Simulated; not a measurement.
# Cl6Ti2Cs2Br, PBE +U: a self-consistent calculation at fixed positions

Program: an electronic-structure code (development build), plane waves with its own PAW datasets. The cell is a crystal's, with a point defect. It was generated, and needn't be a real material.

## Input

Lengths are in Å, energies in eV and positions fractional. Keys for the starting density, mixing and convergence are left out.

```yaml
crystal:
  lattice:
    - [3.747478, 6.387236, -0.079504]
    - [-4.190038, 6.642748, -0.151219]
    - [0.059547, -0.110606, 6.477393]
  atoms:
    - { symbol: Cl, position: [0.170514, 0.150069, 0.24804] }
    - { symbol: Cl, position: [0.834765, 0.328429, 0.762983] }
    - { symbol: Cl, position: [0.692027, 0.159504, 0.24237] }
    - { symbol: Cl, position: [0.836158, 0.844994, 0.766289] }
    - { symbol: Cl, position: [0.166999, 0.667666, 0.255199] }
    - { symbol: Cl, position: [0.325955, 0.834321, 0.775517] }
    - { symbol: Ti, position: [0.98869, 0.009873, 0.983846] }
    - { symbol: Ti, position: [0.000405, 0.99549, 0.511253] }
    - { symbol: Cs, position: [0.357262, 0.323897, 0.739183] }
    - { symbol: Cs, position: [0.682136, 0.661953, 0.262877] }
    - { symbol: Br, position: [0.373762, 0.414662, 0.23143] }
  symmetry: { detect: false, time_reversal: true }
kpoints:
  mp_grid: { grid: [3, 3, 3], shift: [0.5, 0.5, 0.0] }
magnetization:
  spin_polarized: true
scf:
  occupations: { method: fermi_dirac }
  lower_state_search: "off"
hamiltonian:
  pseudopotentials: { kind: paw }
  xc: pbe
  hubbard: { projectors: atomic, sites: [{ species: Ti, l: d, u_eff: 1.05 }] }
total_charge: -1
basis:
  ecutwfc: 420
```

## Result

- Free energy: -25602.6665 eV per cell, -2327.5151 eV per atom (its zero depends on the PAW datasets)
- Energy extrapolated to zero smearing: -25602.6279 eV per cell
- Valence electrons: 92
- k-points at the start of the run: 14
- Spin: collinear
- Total spin moment of the cell: about 0.1 μB

Electrons near each atom are the smooth valence density's integral over a sphere (radii in Å: Cl 1.28, Ti 1.40, Cs 1.40, Br 1.40). The spheres may overlap, only waves up to 11 Å⁻¹ are summed, and the values aren't ionic charges. The spin moments are the program's own, from other spheres that don't overlap.

| Atom | Electrons | Spin moment, μB |
|---|---|---|
| Cl 1 | 6.25 | 0.00 |
| Cl 2 | 6.23 | 0.00 |
| Cl 3 | 6.38 | 0.01 |
| Cl 4 | 6.27 | -0.01 |
| Cl 5 | 6.71 | 0.00 |
| Cl 6 | 6.24 | 0.00 |
| Ti 7 | 10.85 | -1.68 |
| Ti 8 | 10.74 | 1.86 |
| Cs 9 | 6.71 | 0.00 |
| Cs 10 | 6.69 | 0.00 |
| Br 11 | 6.92 | 0.00 |

Long-wave Fourier components of the smooth valence density, as its integral over the cell times exp(-iG·r), in electrons:

| h k l | d, Å | Re | Im |
|---|---|---|---|
| 0 1 0 | 6.973 | 17.3 | -3.61 |
| 1 0 0 | 6.577 | 17.3 | -2.29 |
| 1 1 0 | 6.502 | 23.8 | 6.14 |
| 0 0 1 | 6.474 | 1.93 | -3.82 |
| 0 1 -1 | 4.824 | 2.14 | -6.72 |
| 0 1 1 | 4.669 | -0.85 | 4.98 |
| 1 1 -1 | 4.667 | -2.36 | -1.28 |
| 1 0 -1 | 4.622 | 3.03 | -2.89 |
| 1 0 1 | 4.606 | -3.20 | 4.10 |
| 1 1 1 | 4.512 | 4.35 | 0.84 |
| 1 -1 0 | 3.962 | 21.4 | 0.91 |
| 1 2 0 | 3.912 | 18.4 | -4.61 |
| 2 1 0 | 3.702 | 18.2 | -2.96 |
| 0 2 0 | 3.486 | 2.81 | 2.14 |

This state isn't known to be the ground state.
